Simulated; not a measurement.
# Nb2N2, PBE: a self-consistent calculation at fixed positions

Program: an electronic-structure code (development build), plane waves with its own PAW datasets. The cell is a known structure type with other elements put in, at an estimated volume. It was generated, and needn't be a real material.

## Input

Lengths are in Å, energies in eV and positions fractional. Keys for the starting density, mixing and convergence are left out.

```yaml
crystal:
  lattice:
    - [2.24634153, 2.24634153, 0.0]
    - [-2.24634153, 2.24634153, 0.0]
    - [0.0, 0.0, 4.49268307]
  atoms:
    - { symbol: Nb, position: [0.0, 0.0, 0.0], spin: 2.0 }
    - { symbol: Nb, position: [0.5, 0.5, 0.5], spin: 2.0 }
    - { symbol: "N", position: [0.0, 0.0, 0.5] }
    - { symbol: "N", position: [0.5, 0.5, 0.0] }
kpoints:
  mp_grid: { grid: [6, 6, 4], shift: [0.0, 0.0, 0.5] }
magnetization:
  spin_polarized: true
scf:
  occupations: { method: fermi_dirac }
hamiltonian:
  pseudopotentials: { kind: paw }
  xc: pbe
basis:
  ecutwfc: 420
```

## Result

- Free energy: -9876.3381 eV per cell, -2469.0845 eV per atom (its zero depends on the PAW datasets)
- Energy extrapolated to zero smearing: -9876.2952 eV per cell
- Valence electrons: 36
- k-points at the start of the run: 20
- Spin: collinear, with every site's spin moment under 0.01 μB

Electrons near each atom are the smooth valence density's integral over a sphere (radii in Å: Nb 1.40, N 1.02). The spheres may overlap, only waves up to 11 Å⁻¹ are summed, and the values aren't ionic charges.

| Atom | Electrons |
|---|---|
| Nb 1 | 11.55 |
| Nb 2 | 11.55 |
| N 3 | 4.99 |
| N 4 | 4.99 |

Long-wave Fourier components of the smooth valence density, as its integral over the cell times exp(-iG·r), in electrons:

| h k l | d, Å | Re | Im |
|---|---|---|---|
| 0 1 1 | 2.594 | 5.36 | 0.00 |
| 0 1 -1 | 2.594 | 5.36 | 0.00 |
| 1 0 1 | 2.594 | 5.36 | 0.00 |
| 1 0 -1 | 2.594 | 5.36 | 0.00 |
| 0 0 2 | 2.246 | 14.1 | 0.00 |
| 1 1 0 | 2.246 | 14.1 | 0.00 |
| 1 -1 0 | 2.246 | 14.1 | 0.00 |
| 1 1 2 | 1.588 | 6.74 | 0.00 |
| 1 1 -2 | 1.588 | 6.74 | 0.00 |
| 1 -1 2 | 1.588 | 6.74 | 0.00 |
| 1 -1 -2 | 1.588 | 6.74 | 0.00 |
| 0 2 0 | 1.588 | 6.73 | 0.00 |
| 2 0 0 | 1.588 | 6.73 | 0.00 |
| 0 1 3 | 1.355 | 0.97 | 0.00 |

This state isn't known to be the ground state.
